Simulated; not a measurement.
# GaV4Se8, r2SCAN: a self-consistent calculation at fixed positions

Program: an electronic-structure code (development build), plane waves with its own PAW datasets. The cell is strained, with displaced atoms. It was generated, and needn't be a real material.

## Input

Lengths are in Å, energies in eV and positions fractional. Keys for the starting density, mixing and convergence are left out.

```yaml
crystal:
  lattice:
    - [0.038947, 5.01573, 5.06315]
    - [5.022869, 0.060257, 5.041839]
    - [5.050106, 5.021657, 0.03302]
  atoms:
    - { symbol: Ga, position: [0.018968, 0.990912, 0.993422] }
    - { symbol: V, position: [0.611061, 0.592057, 0.600449] }
    - { symbol: V, position: [0.212869, 0.586491, 0.599413] }
    - { symbol: V, position: [0.601946, 0.616509, 0.185882] }
    - { symbol: V, position: [0.617027, 0.184321, 0.596317] }
    - { symbol: Se, position: [0.356818, 0.359039, 0.384254] }
    - { symbol: Se, position: [0.88779, 0.362427, 0.374971] }
    - { symbol: Se, position: [0.347463, 0.383987, 0.909083] }
    - { symbol: Se, position: [0.374582, 0.88158, 0.361564] }
    - { symbol: Se, position: [0.887115, 0.876897, 0.864293] }
    - { symbol: Se, position: [0.411659, 0.834058, 0.871885] }
    - { symbol: Se, position: [0.876284, 0.884764, 0.402835] }
    - { symbol: Se, position: [0.85149, 0.435134, 0.844671] }
kpoints:
  mp_grid: { grid: [3, 3, 3], shift: [0.0, 0.5, 0.0] }
magnetization:
  spin_polarized: false
scf:
  occupations: { method: fermi_dirac }
  lower_state_search: "off"
hamiltonian:
  pseudopotentials: { kind: paw }
  xc: r2scan
basis:
  ecutwfc: 500
```

## Result

- Free energy: -59293.0247 eV per cell, -4561.0019 eV per atom (its zero depends on the PAW datasets)
- Energy extrapolated to zero smearing: -59292.8817 eV per cell
- Valence electrons: 193
- k-points at the start of the run: 14
- Spin: not polarised

Electrons near each atom are the smooth valence density's integral over a sphere (radii in Å: Ga 1.40, V 1.40, Se 1.40). The spheres may overlap, only waves up to 11 Å⁻¹ are summed, and the values aren't ionic charges.

| Atom | Electrons |
|---|---|
| Ga 1 | 12.45 |
| V 2 | 12.46 |
| V 3 | 12.51 |
| V 4 | 12.42 |
| V 5 | 12.35 |
| Se 6 | 15.23 |
| Se 7 | 15.37 |
| Se 8 | 15.20 |
| Se 9 | 15.38 |
| Se 10 | 15.25 |
| Se 11 | 15.24 |
| Se 12 | 15.18 |
| Se 13 | 15.16 |

Long-wave Fourier components of the smooth valence density, as its integral over the cell times exp(-iG·r), in electrons:

| h k l | d, Å | Re | Im |
|---|---|---|---|
| 1 1 1 | 5.840 | -12.7 | -9.09 |
| 0 0 1 | 5.789 | -14.0 | 11.6 |
| 1 0 0 | 5.780 | -11.0 | 8.73 |
| 0 1 0 | 5.747 | -14.9 | 14.1 |
| 1 1 0 | 5.036 | 17.5 | -1.19 |
| 0 1 1 | 5.017 | 9.75 | 2.36 |
| 1 0 1 | 4.988 | 9.45 | -1.61 |
| 2 1 1 | 3.563 | 13.3 | -0.43 |
| 1 1 2 | 3.561 | 14.3 | 11.4 |
| 1 2 1 | 3.558 | 12.9 | 0.14 |
| 1 0 -1 | 3.550 | 14.1 | -5.76 |
| 0 1 -1 | 3.525 | 13.6 | 11.8 |
| 1 -1 0 | 3.514 | 15.8 | 4.56 |
| 2 2 1 | 3.048 | 13.5 | -9.06 |

This state isn't known to be the ground state.
